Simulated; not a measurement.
# P3Ag3Ca3, PBE: a self-consistent calculation at fixed positions

Program: an electronic-structure code (development build), plane waves with its own PAW datasets. The cell is a slab in vacuum. It was generated, and needn't be a real material.

## Input

Lengths are in Å, energies in eV and positions fractional. Keys for the starting density, mixing and convergence are left out.

```yaml
crystal:
  lattice:
    - [6.757053, 0.0, 0.0]
    - [0.165112, -4.195894, 0.0]
    - [0.0, 0.0, 19.9673263]
  atoms:
    - { symbol: P, position: [0.076648, 0.033427, 0.50814585] }
    - { symbol: P, position: [0.574504, 0.047044, 0.40657086] }
    - { symbol: Ag, position: [0.829285, 0.005662, 0.61423692] }
    - { symbol: Ag, position: [0.444721, 0.013143, 0.53210361] }
    - { symbol: Ag, position: [0.946596, 0.026166, 0.38286121] }
    - { symbol: Ca, position: [0.184315, 0.527378, 0.61713879] }
    - { symbol: Ca, position: [0.246995, 0.552408, 0.43543481] }
    - { symbol: Ca, position: [0.796262, 0.49576, 0.48747184] }
    - { symbol: P, position: [0.608179, 0.570922, 0.6135307] }
kpoints:
  mp_grid: { grid: [3, 4, 1], shift: [0.0, 0.5, 0.0] }
magnetization:
  spin_polarized: false
scf:
  occupations: { method: fermi_dirac }
hamiltonian:
  pseudopotentials: { kind: paw }
  xc: pbe
basis:
  ecutwfc: 420
```

## Result

- Free energy: -30491.6989 eV per cell, -3387.9665 eV per atom (its zero depends on the PAW datasets)
- Energy extrapolated to zero smearing: -30491.6605 eV per cell
- Valence electrons: 102
- k-points at the start of the run: 6
- Spin: not polarised

Electrons near each atom are the smooth valence density's integral over a sphere (radii in Å: P 1.39, Ag 1.40, Ca 1.40). The spheres may overlap, only waves up to 11 Å⁻¹ are summed, and the values aren't ionic charges.

| Atom | Electrons |
|---|---|
| P 1 | 4.61 |
| P 2 | 4.30 |
| Ag 3 | 18.10 |
| Ag 4 | 18.12 |
| Ag 5 | 18.03 |
| Ca 6 | 8.39 |
| Ca 7 | 8.51 |
| Ca 8 | 8.58 |
| P 9 | 4.42 |

Long-wave Fourier components of the smooth valence density, as its integral over the cell times exp(-iG·r), in electrons:

| h k l | d, Å | Re | Im |
|---|---|---|---|
| 0 0 1 | 19.967 | -85.3 | 6.15 |
| 0 0 2 | 9.984 | 44.6 | -8.90 |
| 1 0 0 | 6.752 | 10.8 | 9.77 |
| 0 0 3 | 6.656 | -1.83 | 7.38 |
| 1 0 1 | 6.396 | -8.62 | -12.8 |
| 1 0 -1 | 6.396 | -2.28 | 0.44 |
| 1 0 2 | 5.593 | -2.52 | 8.34 |
| 1 0 -2 | 5.593 | -12.1 | -12.9 |
| 0 0 4 | 4.992 | -23.2 | -3.54 |
| 1 0 3 | 4.740 | 15.7 | -1.15 |
| 1 0 -3 | 4.740 | 23.9 | 21.1 |
| 0 1 0 | 4.196 | 27.9 | -1.18 |
| 0 1 1 | 4.106 | -24.6 | -0.68 |
| 0 1 -1 | 4.106 | -19.9 | 2.77 |

This state isn't known to be the ground state.
